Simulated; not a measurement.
# Ni5Yb, PBE: a self-consistent calculation at fixed positions

Program: an electronic-structure code (development build), plane waves with its own PAW datasets. The cell is a known structure type with other elements put in, then strained and with its atoms displaced. It was generated, and needn't be a real material.

## Input

Lengths are in Å, energies in eV and positions fractional. Keys for the starting density, mixing and convergence are left out.

```yaml
crystal:
  lattice:
    - [2.454703, 4.266931, -0.005418]
    - [-2.48508, 4.284469, 0.002637]
    - [-0.006521, -0.0013, 3.973137]
  atoms:
    - { symbol: Ni, position: [0.326752, 0.33254, 0.000691] }
    - { symbol: Ni, position: [0.635108, 0.681769, 0.999905] }
    - { symbol: Ni, position: [0.493508, 0.524403, 0.485072] }
    - { symbol: Ni, position: [0.501238, 0.012297, 0.492472] }
    - { symbol: Ni, position: [0.01109, 0.483398, 0.503011] }
    - { symbol: Yb, position: [0.982427, 0.02951, 0.995273] }
kpoints:
  mp_grid: { grid: [4, 4, 5], shift: [0.0, 0.5, 0.5] }
magnetization:
  spin_polarized: false
scf:
  occupations: { method: fermi_dirac }
  lower_state_search: "off"
hamiltonian:
  pseudopotentials: { kind: paw }
  xc: pbe
basis:
  ecutwfc: 420
```

## Result

- Free energy: -42994.7988 eV per cell, -7165.7998 eV per atom (its zero depends on the PAW datasets)
- Energy extrapolated to zero smearing: -42994.5775 eV per cell
- Valence electrons: 114
- k-points at the start of the run: 40
- Spin: not polarised

Electrons near each atom are the smooth valence density's integral over a sphere (radii in Å: Ni 1.38, Yb 1.40). The spheres may overlap, only waves up to 11 Å⁻¹ are summed, and the values aren't ionic charges.

| Atom | Electrons |
|---|---|
| Ni 1 | 17.85 |
| Ni 2 | 17.82 |
| Ni 3 | 17.85 |
| Ni 4 | 17.84 |
| Ni 5 | 17.80 |
| Yb 6 | 22.08 |

Long-wave Fourier components of the smooth valence density, as its integral over the cell times exp(-iG·r), in electrons:

| h k l | d, Å | Re | Im |
|---|---|---|---|
| 0 1 0 | 4.290 | -10.4 | -3.41 |
| 1 1 0 | 4.276 | -10.9 | -3.54 |
| 1 0 0 | 4.264 | -13.7 | -1.56 |
| 0 0 1 | 3.973 | 3.82 | -1.35 |
| 0 1 1 | 2.919 | 17.0 | -1.18 |
| 0 1 -1 | 2.912 | 16.6 | -2.88 |
| 1 0 -1 | 2.912 | 14.4 | -1.31 |
| 1 1 -1 | 2.912 | 16.8 | -0.97 |
| 1 1 1 | 2.909 | 16.8 | -1.70 |
| 1 0 1 | 2.902 | 14.1 | 3.97 |
| 1 2 0 | 2.477 | 26.5 | 3.93 |
| 1 -1 0 | 2.470 | 25.3 | 11.8 |
| 2 1 0 | 2.461 | 25.8 | 5.39 |
| 0 2 0 | 2.145 | 31.2 | -6.19 |

This state isn't known to be the ground state.
